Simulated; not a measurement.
# Hg2O6Rb4, PBE: a self-consistent calculation at fixed positions

Program: an electronic-structure code (development build), plane waves with its own PAW datasets. The cell is a known structure type with other elements put in, at an estimated volume. It was generated, and needn't be a real material.

## Input

Lengths are in Å, energies in eV and positions fractional. Keys for the starting density, mixing and convergence are left out.

```yaml
crystal:
  lattice:
    - [5.383392, 3.722379, 0.0]
    - [5.383392, -3.722379, 0.0]
    - [0.0, 0.0, -5.971502]
  atoms:
    - { symbol: Hg, position: [0.0924, 0.9076, 0.75] }
    - { symbol: Hg, position: [0.9076, 0.0924, 0.25] }
    - { symbol: O, position: [0.123, 0.123, 0.0] }
    - { symbol: O, position: [0.877, 0.877, 0.5] }
    - { symbol: O, position: [0.877, 0.877, 0.0] }
    - { symbol: O, position: [0.123, 0.123, 0.5] }
    - { symbol: O, position: [0.39, 0.61, 0.81] }
    - { symbol: O, position: [0.61, 0.39, 0.31] }
    - { symbol: Rb, position: [0.4818, 0.1938, 0.75] }
    - { symbol: Rb, position: [0.5182, 0.8062, 0.25] }
    - { symbol: Rb, position: [0.8062, 0.5182, 0.75] }
    - { symbol: Rb, position: [0.1938, 0.4818, 0.25] }
kpoints:
  mp_grid: { grid: [3, 3, 3], shift: [0.0, 0.0, 0.5] }
magnetization:
  spin_polarized: false
scf:
  occupations: { method: fermi_dirac }
  lower_state_search: "off"
hamiltonian:
  pseudopotentials: { kind: paw }
  xc: pbe
basis:
  ecutwfc: 420
```

## Result

- Free energy: -44092.1343 eV per cell, -3674.3445 eV per atom (its zero depends on the PAW datasets)
- Energy extrapolated to zero smearing: -44091.8984 eV per cell
- Valence electrons: 112
- k-points at the start of the run: 8
- Spin: not polarised

Electrons near each atom are the smooth valence density's integral over a sphere (radii in Å: Hg 1.40, O 0.95, Rb 1.40). The spheres may overlap, only waves up to 11 Å⁻¹ are summed, and the values aren't ionic charges.

| Atom | Electrons |
|---|---|
| Hg 1 | 18.82 |
| Hg 2 | 18.82 |
| O 3 | 5.54 |
| O 4 | 5.54 |
| O 5 | 5.54 |
| O 6 | 5.54 |
| O 7 | 5.45 |
| O 8 | 5.45 |
| Rb 9 | 7.49 |
| Rb 10 | 7.49 |
| Rb 11 | 7.49 |
| Rb 12 | 7.49 |

Long-wave Fourier components of the smooth valence density, as its integral over the cell times exp(-iG·r), in electrons:

| h k l | d, Å | Re | Im |
|---|---|---|---|
| 0 1 0 | 6.123 | 27.4 | 0.00 |
| 1 0 0 | 6.123 | 27.4 | 0.00 |
| 1 1 0 | 5.383 | 33.4 | 0.00 |
| 0 1 1 | 4.275 | -13.6 | 2.55 |
| 0 1 -1 | 4.275 | 13.6 | 2.55 |
| 1 0 1 | 4.275 | 13.6 | -2.55 |
| 1 0 -1 | 4.275 | -13.6 | -2.55 |
| 1 -1 0 | 3.722 | 28.6 | 0.00 |
| 1 2 0 | 3.233 | 13.0 | 0.00 |
| 2 1 0 | 3.233 | 13.0 | 0.00 |
| 1 -1 1 | 3.159 | 32.3 | 3.44 |
| 1 -1 -1 | 3.159 | -32.3 | 3.44 |
| 0 2 0 | 3.062 | 14.0 | 0.00 |
| 2 0 0 | 3.062 | 14.0 | 0.00 |

This state isn't known to be the ground state.
